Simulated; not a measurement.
# O2GaLi, ωPBEh: a self-consistent calculation at fixed positions

Program: an electronic-structure code (development build), plane waves with its own PAW datasets. The cell is strained, with displaced atoms. It was generated, and needn't be a real material.

## Input

Lengths are in Å, energies in eV and positions fractional. Keys for the starting density, mixing and convergence are left out.

```yaml
crystal:
  lattice:
    - [3.034544, 0.024663, -0.018572]
    - [-1.495913, 2.577147, 0.017099]
    - [-1.540914, 0.86577, 4.91363]
  atoms:
    - { symbol: O, position: [0.229053, 0.77332, 0.710288] }
    - { symbol: O, position: [0.752454, 0.311251, 0.190514] }
    - { symbol: Ga, position: [0.491222, 0.537077, 0.5011] }
    - { symbol: Li, position: [0.976373, 0.066629, 0.028689] }
kpoints:
  mp_grid: { grid: [4, 4, 2], shift: [0, 0, 0] }
magnetization:
  spin_polarized: false
scf:
  occupations: { method: fermi_dirac }
hamiltonian:
  pseudopotentials: { kind: paw }
  xc: wpbeh
basis:
  ecutwfc: 420
```

## Result

The hybrid ran on the mesh above. Its free energy and density were then corrected to a 7×7×4 mesh, by adding the change that a PBE run showed between the two meshes.

- Free energy: -5125.1965 eV per cell, -1281.2991 eV per atom (its zero depends on the PAW datasets)
- Valence electrons: 28
- k-points at the start of the run: 20
- Spin: not polarised

Electrons near each atom are the smooth valence density's integral over a sphere (radii in Å: O 0.95, Ga 1.40, Li 1.40). The spheres may overlap, only waves up to 11 Å⁻¹ are summed, and the values aren't ionic charges.

| Atom | Electrons |
|---|---|
| O 1 | 5.71 |
| O 2 | 5.65 |
| Ga 3 | 12.19 |
| Li 4 | 4.04 |

Long-wave Fourier components of the smooth valence density, as the integral over the cell of the density times exp(-iG·r), in electrons:

| h k l | d, Å | Re | Im |
|---|---|---|---|
| 0 0 1 | 4.901 | -7.85 | -0.24 |
| 1 0 0 | 2.592 | -5.95 | -0.16 |
| 1 -1 -1 | 2.566 | -6.76 | -1.21 |
| 0 1 0 | 2.547 | -7.33 | 1.44 |
| 1 0 -1 | 2.488 | 2.16 | 3.03 |
| 0 0 2 | 2.451 | 3.42 | -5.22 |
| 0 1 1 | 2.447 | 1.50 | -3.23 |
| 1 -1 0 | 2.440 | 1.81 | 0.75 |
| 1 -1 -2 | 2.136 | 14.2 | 1.50 |
| 1 0 1 | 2.135 | 15.0 | 2.67 |
| 0 1 -1 | 2.111 | 14.0 | -5.47 |
| 1 0 -2 | 1.971 | -6.58 | 0.87 |
| 0 1 2 | 1.949 | -5.62 | 0.63 |
| 1 -1 1 | 1.934 | -5.67 | -1.70 |

This state isn't known to be the ground state.
